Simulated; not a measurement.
# CrNaBa4O8, a composed functional: a self-consistent calculation at fixed positions

Program: an electronic-structure code (development build), plane waves with its own PAW datasets. The cell is a known structure type with other elements put in, at an estimated volume. It was generated, and needn't be a real material.

## Input

Lengths are in Å, energies in eV and positions fractional. Keys for the starting density, mixing and convergence are left out.

```yaml
crystal:
  lattice:
    - [0.0, 5.92153585, 0.0]
    - [5.92153585, 0.0, 0.0]
    - [2.96076843, 2.96076843, -7.67325137]
  atoms:
    - { symbol: Cr, position: [0.0, 0.0, 0.0] }
    - { symbol: Na, position: [0.5, 0.5, 0.0] }
    - { symbol: Ba, position: [0.6178, 0.1178, 0.7644] }
    - { symbol: Ba, position: [0.1178, 0.6178, 0.7644] }
    - { symbol: Ba, position: [0.3822, 0.8822, 0.2356] }
    - { symbol: Ba, position: [0.8822, 0.3822, 0.2356] }
    - { symbol: O, position: [0.35, 0.35, 0.3] }
    - { symbol: O, position: [0.65, 0.65, 0.7] }
    - { symbol: O, position: [0.257, 0.257, 0.486] }
    - { symbol: O, position: [0.743, 0.743, 0.514] }
    - { symbol: O, position: [0.235, 0.235, 0.0] }
    - { symbol: O, position: [0.235, 0.765, 0.0] }
    - { symbol: O, position: [0.765, 0.765, 0.0] }
    - { symbol: O, position: [0.765, 0.235, 0.0] }
kpoints:
  mp_grid: { grid: [3, 3, 3], shift: [0.0, 0.0, 0.5] }
magnetization:
  spin_polarized: false
scf:
  occupations: { method: gaussian, width: 0.0814 }
  lower_state_search: "off"
hamiltonian:
  pseudopotentials: { kind: paw }
  xc:
    exchange: { pbe: { weight: 1.0, kappa: 0.954, mu: 0.2572 } }
    correlation: pbe
basis:
  ecutwfc: 420
```

## Result

- Free energy: -33416.0021 eV per cell, -2386.8573 eV per atom (its zero depends on the PAW datasets)
- Energy extrapolated to zero smearing: -33415.9702 eV per cell
- Valence electrons: 111
- k-points at the start of the run: 6
- Spin: not polarised

Electrons near each atom are the smooth valence density's integral over a sphere (radii in Å: Cr 1.40, Na 1.40, Ba 1.40, O 0.95). The spheres may overlap, only waves up to 11 Å⁻¹ are summed, and the values aren't ionic charges.

| Atom | Electrons |
|---|---|
| Cr 1 | 13.80 |
| Na 2 | 8.71 |
| Ba 3 | 7.36 |
| Ba 4 | 7.36 |
| Ba 5 | 7.36 |
| Ba 6 | 7.36 |
| O 7 | 5.70 |
| O 8 | 5.70 |
| O 9 | 5.62 |
| O 10 | 5.62 |
| O 11 | 5.63 |
| O 12 | 5.63 |
| O 13 | 5.63 |
| O 14 | 5.63 |

Long-wave Fourier components of the smooth valence density, as its integral over the cell times exp(-iG·r), in electrons:

| h k l | d, Å | Re | Im |
|---|---|---|---|
| 0 0 1 | 7.673 | 32.7 | 0.00 |
| 0 1 0 | 5.524 | -0.87 | 0.00 |
| 0 1 1 | 5.524 | -0.87 | 0.00 |
| 1 0 0 | 5.524 | -0.87 | 0.00 |
| 1 0 1 | 5.524 | -0.87 | 0.00 |
| 1 1 1 | 4.187 | 17.9 | 0.00 |
| 1 -1 0 | 4.187 | 17.9 | 0.00 |
| 0 1 2 | 3.871 | 16.1 | 0.00 |
| 0 1 -1 | 3.871 | 16.1 | 0.00 |
| 1 0 2 | 3.871 | 16.1 | 0.00 |
| 1 0 -1 | 3.871 | 16.1 | 0.00 |
| 0 0 2 | 3.837 | 20.7 | 0.00 |
| 1 1 0 | 3.675 | 3.09 | 0.00 |
| 1 1 2 | 3.675 | 3.09 | 0.00 |

This state isn't known to be the ground state.
